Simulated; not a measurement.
# Si6La9, r2SCAN: a self-consistent calculation at fixed positions

Program: an electronic-structure code (development build), plane waves with its own PAW datasets. The cell is a crystal's, with a point defect. It was generated, and needn't be a real material.

## Input

Lengths are in Å, energies in eV and positions fractional. Keys for the starting density, mixing and convergence are left out.

```yaml
crystal:
  lattice:
    - [-0.112156, 7.759573, 0.022273]
    - [7.708737, -0.112156, -0.040727]
    - [3.834307, 3.804011, -6.92677]
  atoms:
    - { symbol: Si, position: [0.265994, 0.256746, 0.483261] }
    - { symbol: Si, position: [0.760447, 0.774439, 0.492549] }
    - { symbol: Si, position: [0.906727, 0.396326, 0.984803] }
    - { symbol: Si, position: [0.374868, 0.08859, 0.023689] }
    - { symbol: Si, position: [0.101547, 0.610019, 0.977089] }
    - { symbol: Si, position: [0.642653, 0.913465, 0.965761] }
    - { symbol: La, position: [0.014579, 0.041027, 0.001853] }
    - { symbol: La, position: [0.489831, 0.50841, 0.998981] }
    - { symbol: La, position: [0.790584, 0.313249, 0.718261] }
    - { symbol: La, position: [0.343601, 0.477383, 0.660662] }
    - { symbol: La, position: [0.469725, 0.955018, 0.684709] }
    - { symbol: La, position: [0.974144, 0.829072, 0.712898] }
    - { symbol: La, position: [0.703696, 0.570038, 0.251389] }
    - { symbol: La, position: [0.165155, 0.667747, 0.328186] }
    - { symbol: La, position: [0.029075, 0.167851, 0.289727] }
kpoints:
  mp_grid: { grid: [3, 3, 3], shift: [0.0, 0.0, 0.0] }
magnetization:
  spin_polarized: false
scf:
  occupations: { method: fermi_dirac }
  lower_state_search: "off"
hamiltonian:
  pseudopotentials: { kind: paw }
  xc: r2scan
basis:
  ecutwfc: 500
```

## Result

- Free energy: -60222.8678 eV per cell, -4014.8579 eV per atom (its zero depends on the PAW datasets)
- Energy extrapolated to zero smearing: -60222.6625 eV per cell
- Valence electrons: 123
- k-points at the start of the run: 14
- Spin: not polarised

Electrons near each atom are the smooth valence density's integral over a sphere (radii in Å: Si 1.40, La 1.40). The spheres may overlap, only waves up to 11 Å⁻¹ are summed, and the values aren't ionic charges.

| Atom | Electrons |
|---|---|
| Si 1 | 3.24 |
| Si 2 | 3.31 |
| Si 3 | 3.63 |
| Si 4 | 3.39 |
| Si 5 | 3.66 |
| Si 6 | 3.48 |
| La 7 | 8.36 |
| La 8 | 8.27 |
| La 9 | 8.35 |
| La 10 | 8.32 |
| La 11 | 8.24 |
| La 12 | 8.37 |
| La 13 | 8.34 |
| La 14 | 8.29 |
| La 15 | 8.36 |

Long-wave Fourier components of the smooth valence density, as its integral over the cell times exp(-iG·r), in electrons:

| h k l | d, Å | Re | Im |
|---|---|---|---|
| 0 0 1 | 6.917 | 5.64 | 8.10 |
| 1 0 0 | 6.782 | 8.86 | -0.99 |
| 0 1 1 | 6.762 | 3.13 | 4.11 |
| 1 0 1 | 6.750 | -2.28 | -5.62 |
| 0 1 0 | 6.703 | -6.80 | 2.77 |
| 1 -1 0 | 5.548 | 11.5 | 1.68 |
| 1 1 1 | 5.389 | -4.03 | -7.20 |
| 1 -1 -1 | 4.352 | 5.01 | 7.45 |
| 1 -1 1 | 4.304 | 5.64 | -8.89 |
| 1 1 2 | 4.258 | -2.16 | 6.09 |
| 1 1 0 | 4.244 | 10.5 | -2.65 |
| 0 1 2 | 3.975 | 0.81 | -3.56 |
| 1 0 -1 | 3.974 | 2.21 | 10.6 |
| 1 0 2 | 3.954 | -4.23 | 3.68 |

This state isn't known to be the ground state.
